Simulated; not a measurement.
# Te6ReK2, a composed functional: a self-consistent calculation at fixed positions

Program: an electronic-structure code (development build), plane waves with its own PAW datasets. The cell is a known structure type with other elements put in, at an estimated volume. It was generated, and needn't be a real material.

## Input

Lengths are in Å, energies in eV and positions fractional. Keys for the starting density, mixing and convergence are left out.

```yaml
crystal:
  lattice:
    - [3.638066, 6.301311, 0.0]
    - [-3.638066, 6.301311, 0.0]
    - [0.0, 0.0, 5.706794]
  atoms:
    - { symbol: Te, position: [0.1617, 0.6766, 0.7724] }
    - { symbol: Te, position: [0.1617, 0.1617, 0.7724] }
    - { symbol: Te, position: [0.6766, 0.1617, 0.7724] }
    - { symbol: Te, position: [0.8383, 0.3234, 0.2276] }
    - { symbol: Te, position: [0.3234, 0.8383, 0.2276] }
    - { symbol: Te, position: [0.8383, 0.8383, 0.2276] }
    - { symbol: Re, position: [0.0, 0.0, 0.0] }
    - { symbol: K, position: [0.3333, 0.3334, 0.3007] }
    - { symbol: K, position: [0.6667, 0.6666, 0.6993] }
kpoints:
  mp_grid: { grid: [3, 3, 3], shift: [0.0, 0.0, 0.0] }
magnetization:
  spin_polarized: false
scf:
  occupations: { method: tetrahedron }
  lower_state_search: "off"
hamiltonian:
  pseudopotentials: { kind: paw }
  xc: { exchange: rpw86, correlation: pbe }
basis:
  ecutwfc: 420
```

## Result

- Free energy: -56239.5841 eV per cell, -6248.8427 eV per atom (its zero depends on the PAW datasets)
- Valence electrons: 129
- k-points at the start of the run: 10
- Spin: not polarised

Electrons near each atom are the smooth valence density's integral over a sphere (radii in Å: Te 1.40, Re 1.40, K 1.40). The spheres may overlap, only waves up to 11 Å⁻¹ are summed, and the values aren't ionic charges.

| Atom | Electrons |
|---|---|
| Te 1 | 14.23 |
| Te 2 | 14.23 |
| Te 3 | 14.23 |
| Te 4 | 14.23 |
| Te 5 | 14.23 |
| Te 6 | 14.23 |
| Re 7 | 14.69 |
| K 8 | 7.86 |
| K 9 | 7.86 |

Long-wave Fourier components of the smooth valence density, as its integral over the cell times exp(-iG·r), in electrons:

| h k l | d, Å | Re | Im |
|---|---|---|---|
| 0 1 0 | 6.301 | 22.2 | 0.00 |
| 1 1 0 | 6.301 | 22.2 | 0.00 |
| 1 0 0 | 6.301 | 22.2 | 0.00 |
| 0 0 1 | 5.707 | 19.2 | 0.00 |
| 0 1 1 | 4.230 | 23.4 | 0.00 |
| 0 1 -1 | 4.230 | 6.46 | 0.00 |
| 1 0 1 | 4.230 | 23.4 | 0.00 |
| 1 0 -1 | 4.230 | 6.46 | 0.00 |
| 1 1 1 | 4.230 | 6.46 | 0.00 |
| 1 1 -1 | 4.230 | 23.4 | 0.00 |
| 1 2 0 | 3.638 | -0.06 | 0.00 |
| 1 -1 0 | 3.638 | -0.06 | 0.00 |
| 2 1 0 | 3.638 | -0.06 | 0.00 |
| 0 2 0 | 3.151 | -25.5 | 0.00 |

This state isn't known to be the ground state.
